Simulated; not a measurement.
# IrCe2In8, a composed functional: a self-consistent calculation at fixed positions

Program: an electronic-structure code (development build), plane waves with its own PAW datasets. The cell is strained, with displaced atoms. It was generated, and needn't be a real material.

## Input

Lengths are in Å, energies in eV and positions fractional. Keys for the starting density, mixing and convergence are left out.

```yaml
crystal:
  lattice:
    - [4.563217, 0.00669, 0.006219]
    - [0.00669, 4.588013, 0.002779]
    - [0.016236, 0.007255, 11.992761]
  atoms:
    - { symbol: Ir, position: [0.008071, 0.991866, 0.50429] }
    - { symbol: Ce, position: [0.010647, 0.004728, 0.805395] }
    - { symbol: Ce, position: [0.016465, 0.995313, 0.19386] }
    - { symbol: In, position: [0.501918, 0.014671, 0.990601] }
    - { symbol: In, position: [0.98828, 0.483645, 0.996658] }
    - { symbol: In, position: [0.003655, 0.500028, 0.625099] }
    - { symbol: In, position: [0.493218, 0.012137, 0.621794] }
    - { symbol: In, position: [0.004564, 0.483137, 0.376315] }
    - { symbol: In, position: [0.498828, 0.00733, 0.386645] }
    - { symbol: In, position: [0.485775, 0.498522, 0.805774] }
    - { symbol: In, position: [0.502663, 0.50798, 0.192621] }
kpoints:
  mp_grid: { grid: [4, 4, 2], shift: [0.5, 0.5, 0.5] }
magnetization:
  spin_polarized: false
scf:
  occupations: { method: fermi_dirac }
  lower_state_search: "off"
hamiltonian:
  pseudopotentials: { kind: paw }
  xc:
    exchange: { pbe: { weight: 1.0, kappa: 0.818, mu: 0.2069 } }
    correlation: lda
basis:
  ecutwfc: 420
```

## Result

- Free energy: -70413.1616 eV per cell, -6401.1965 eV per atom (its zero depends on the PAW datasets)
- Energy extrapolated to zero smearing: -70412.9328 eV per cell
- Valence electrons: 145
- k-points at the start of the run: 16
- Spin: not polarised

Electrons near each atom are the smooth valence density's integral over a sphere (radii in Å: Ir 1.40, Ce 1.40, In 1.40). The spheres may overlap, only waves up to 11 Å⁻¹ are summed, and the values aren't ionic charges.

| Atom | Electrons |
|---|---|
| Ir 1 | 16.19 |
| Ce 2 | 9.51 |
| Ce 3 | 9.46 |
| In 4 | 11.57 |
| In 5 | 11.57 |
| In 6 | 11.67 |
| In 7 | 11.71 |
| In 8 | 11.64 |
| In 9 | 11.68 |
| In 10 | 11.61 |
| In 11 | 11.58 |

Long-wave Fourier components of the smooth valence density, as its integral over the cell times exp(-iG·r), in electrons:

| h k l | d, Å | Re | Im |
|---|---|---|---|
| 0 0 1 | 11.993 | -11.2 | 2.07 |
| 0 0 2 | 5.996 | 8.17 | 0.63 |
| 0 1 0 | 4.588 | 8.99 | -3.13 |
| 1 0 0 | 4.563 | 8.87 | -2.90 |
| 0 1 1 | 4.287 | -14.9 | 0.15 |
| 0 1 -1 | 4.283 | -15.9 | -1.80 |
| 1 0 1 | 4.269 | -13.4 | 1.25 |
| 1 0 -1 | 4.261 | -15.2 | 1.79 |
| 0 0 3 | 3.998 | 2.04 | 1.85 |
| 0 1 2 | 3.646 | 18.8 | -1.35 |
| 0 1 -2 | 3.642 | 16.0 | -1.56 |
| 1 0 2 | 3.636 | 14.6 | 0.32 |
| 1 0 -2 | 3.627 | 14.3 | 2.50 |
| 1 1 0 | 3.240 | -11.3 | -1.09 |

This state isn't known to be the ground state.
